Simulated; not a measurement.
# Gd2As2, PBE with spin-orbit coupling: a self-consistent calculation at fixed positions

Program: an electronic-structure code (development build), plane waves with its own PAW datasets. The cell is a known structure type with other elements put in, at an estimated volume. It was generated, and needn't be a real material.

## Input

Lengths are in Å, energies in eV and positions fractional. Keys for the starting density, mixing and convergence are left out.

```yaml
crystal:
  lattice:
    - [3.005949, 3.005949, 6.011898]
    - [6.011898, 3.005949, 3.005949]
    - [3.005949, 6.011898, 3.005949]
  atoms:
    - { symbol: Gd, position: [0.25, 0.25, 0.25], spin: 7, spin_axis: [0.40825, 0.8165, 0.40825] }
    - { symbol: Gd, position: [0.75, 0.75, 0.75], spin: 7, spin_axis: [0.40825, 0.8165, 0.40825] }
    - { symbol: As, position: [0.0, 0.0, 0.0] }
    - { symbol: As, position: [0.5, 0.5, 0.5] }
kpoints:
  mp_grid: { grid: [5, 5, 5], shift: [0.0, 0.0, 0.0] }
magnetization:
  noncollinear: true
  spin_orbit: true
scf:
  occupations: { method: fermi_dirac, width: 0.0281 }
hamiltonian:
  pseudopotentials: { kind: paw_fr }
  xc: pbe
basis:
  ecutwfc: 420
```

## Result

- Free energy: -28403.3066 eV per cell, -7100.8266 eV per atom (its zero depends on the PAW datasets)
- Energy extrapolated to zero smearing: -28403.3063 eV per cell
- Valence electrons: 66
- k-points at the start of the run: 39
- Spin: spinor wavefunctions
- Total spin moment of the cell: about (-1.1, 13.8, -1.1) μB

Electrons near each atom are the smooth valence density's integral over a sphere (radii in Å: Gd 1.40, As 1.40). The spheres may overlap, only waves up to 11 Å⁻¹ are summed, and the values aren't ionic charges. The spin moments are the program's own, under a smooth weight round each atom that overlaps its neighbours', so an atom can show some of a neighbour's spin and they needn't add up to the total.

| Atom | Electrons | Spin moment (x, y, z), μB |
|---|---|---|
| Gd 1 | 15.61 | -0.50, 6.57, -0.50 |
| Gd 2 | 15.61 | -0.50, 6.57, -0.50 |
| As 3 | 14.17 | 0.00, -0.04, 0.00 |
| As 4 | 14.17 | 0.00, -0.04, 0.00 |

Long-wave Fourier components of the smooth valence density, as its integral over the cell times exp(-iG·r), in electrons:

| h k l | d, Å | Re | Im |
|---|---|---|---|
| 1 0 1 | 3.471 | -1.07 | 0.00 |
| 0 1 1 | 3.471 | -1.07 | 0.00 |
| 1 1 0 | 3.471 | -1.07 | 0.00 |
| 2 2 2 | 3.471 | -1.08 | 0.00 |
| 1 2 1 | 3.006 | 41.0 | 0.00 |
| 1 1 2 | 3.006 | 41.0 | 0.00 |
| 2 1 1 | 3.006 | 41.0 | 0.00 |
| 3 2 3 | 2.126 | 29.4 | 0.00 |
| 3 3 2 | 2.126 | 29.4 | 0.00 |
| 0 1 -1 | 2.126 | 29.4 | 0.00 |
| 1 0 -1 | 2.126 | 29.4 | 0.00 |
| 1 -1 0 | 2.126 | 29.4 | 0.00 |
| 2 3 3 | 2.126 | 29.4 | 0.00 |
| 1 3 2 | 1.813 | 1.61 | 0.00 |

This state isn't known to be the ground state.
